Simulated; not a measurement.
# C6Nb2, PBE: a self-consistent calculation at fixed positions

Program: an electronic-structure code (development build), plane waves with its own PAW datasets. The cell is a slab in vacuum. It was generated, and needn't be a real material.

## Input

Lengths are in Å, energies in eV and positions fractional. Keys for the starting density, mixing and convergence are left out.

```yaml
crystal:
  lattice:
    - [4.310183, 0.0, 0.0]
    - [-0.035392, -4.309514, 0.0]
    - [0.0, 0.0, 11.381107]
  atoms:
    - { symbol: C, position: [0.51118, 0.991565, 0.230065] }
    - { symbol: C, position: [0.977334, 0.718703, 0.339326] }
    - { symbol: C, position: [0.506399, 0.987777, 0.051794] }
    - { symbol: C, position: [0.021028, 0.25452, 0.340869] }
    - { symbol: C, position: [0.774704, 0.503103, 0.147787] }
    - { symbol: C, position: [0.270124, 0.534539, 0.142142] }
    - { symbol: Nb, position: [0.984712, 0.040691, 0.127941] }
    - { symbol: Nb, position: [0.563181, 0.467372, 0.355206] }
kpoints:
  mp_grid: { grid: [4, 4, 1], shift: [0.0, 0.0, 0.0] }
magnetization:
  spin_polarized: false
scf:
  occupations: { method: fermi_dirac }
  lower_state_search: "off"
hamiltonian:
  pseudopotentials: { kind: paw }
  xc: pbe
basis:
  ecutwfc: 420
```

## Result

- Free energy: -10589.2414 eV per cell, -1323.6552 eV per atom (its zero depends on the PAW datasets)
- Energy extrapolated to zero smearing: -10589.1694 eV per cell
- Valence electrons: 50
- k-points at the start of the run: 10
- Spin: not polarised

Electrons near each atom are the smooth valence density's integral over a sphere (radii in Å: C 1.06, Nb 1.40). The spheres may overlap, only waves up to 11 Å⁻¹ are summed, and the values aren't ionic charges.

| Atom | Electrons |
|---|---|
| C 1 | 3.32 |
| C 2 | 3.37 |
| C 3 | 3.28 |
| C 4 | 3.39 |
| C 5 | 3.36 |
| C 6 | 3.22 |
| Nb 7 | 11.26 |
| Nb 8 | 11.24 |

Long-wave Fourier components of the smooth valence density, as its integral over the cell times exp(-iG·r), in electrons:

| h k l | d, Å | Re | Im |
|---|---|---|---|
| 0 0 1 | 11.381 | 5.75 | -36.2 |
| 0 0 2 | 5.691 | -8.31 | -3.49 |
| 1 0 0 | 4.310 | 0.85 | 4.82 |
| 0 1 0 | 4.309 | -0.58 | -3.13 |
| 1 0 1 | 4.031 | 8.07 | -2.51 |
| 1 0 -1 | 4.031 | 0.76 | -0.34 |
| 0 1 1 | 4.030 | 8.52 | 2.16 |
| 0 1 -1 | 4.030 | 13.2 | -1.63 |
| 0 0 3 | 3.794 | 2.66 | -11.5 |
| 1 0 2 | 3.436 | -2.25 | -8.79 |
| 1 0 -2 | 3.436 | 1.93 | 6.64 |
| 0 1 2 | 3.436 | 3.03 | -12.1 |
| 0 1 -2 | 3.436 | 2.35 | 12.9 |
| 1 -1 0 | 3.060 | 7.00 | -1.06 |

This state isn't known to be the ground state.
